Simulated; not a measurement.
# NGeCa3, PBE: a self-consistent calculation at fixed positions

Program: an electronic-structure code (development build), plane waves with its own PAW datasets. The cell matches entry 1527231 of the Crystallography Open Database, at 0.991 times its volume per atom.

## Input

Lengths are in Å, energies in eV and positions fractional. Keys for the starting density, mixing and convergence are left out.

```yaml
crystal:
  lattice:
    - [4.743566, 0.0, 0.0]
    - [0.0, 4.743566, 0.0]
    - [0.0, 0.0, 4.743566]
  atoms:
    - { symbol: "N", position: [0.5, 0.5, 0.5] }
    - { symbol: Ge, position: [0.0, 0.0, 0.0] }
    - { symbol: Ca, position: [0.0, 0.5, 0.5] }
    - { symbol: Ca, position: [0.5, 0.0, 0.5] }
    - { symbol: Ca, position: [0.5, 0.5, 0.0] }
kpoints:
  mp_grid: { grid: [4, 4, 4], shift: [0.5, 0.5, 0.5] }
magnetization:
  spin_polarized: false
scf:
  occupations: { method: fermi_dirac }
  lower_state_search: "off"
hamiltonian:
  pseudopotentials: { kind: paw }
  xc: pbe
basis:
  ecutwfc: 420
```

## Result

- Free energy: -10133.2147 eV per cell, -2026.6429 eV per atom (its zero depends on the PAW datasets)
- Energy extrapolated to zero smearing: -10133.1481 eV per cell
- Valence electrons: 49
- k-points at the start of the run: 4
- Spin: not polarised

Electrons near each atom are the smooth valence density's integral over a sphere (radii in Å: N 1.02, Ge 1.40, Ca 1.40). The spheres may overlap, only waves up to 11 Å⁻¹ are summed, and the values aren't ionic charges.

| Atom | Electrons |
|---|---|
| N 1 | 4.79 |
| Ge 2 | 12.77 |
| Ca 3 | 8.61 |
| Ca 4 | 8.61 |
| Ca 5 | 8.61 |

Long-wave Fourier components of the smooth valence density, as its integral over the cell times exp(-iG·r), in electrons:

| h k l | d, Å | Re | Im |
|---|---|---|---|
| 0 0 1 | 4.744 | -0.19 | 0.00 |
| 0 1 0 | 4.744 | -0.19 | 0.00 |
| 1 0 0 | 4.744 | -0.19 | 0.00 |
| 0 1 1 | 3.354 | 8.09 | 0.00 |
| 0 1 -1 | 3.354 | 8.09 | 0.00 |
| 1 0 1 | 3.354 | 8.09 | 0.00 |
| 1 0 -1 | 3.354 | 8.09 | 0.00 |
| 1 1 0 | 3.354 | 8.09 | 0.00 |
| 1 -1 0 | 3.354 | 8.09 | 0.00 |
| 1 1 1 | 2.739 | 21.5 | 0.00 |
| 1 1 -1 | 2.739 | 21.5 | 0.00 |
| 1 -1 1 | 2.739 | 21.5 | 0.00 |
| 1 -1 -1 | 2.739 | 21.5 | 0.00 |
| 0 0 2 | 2.372 | 24.4 | 0.00 |

This state isn't known to be the ground state.
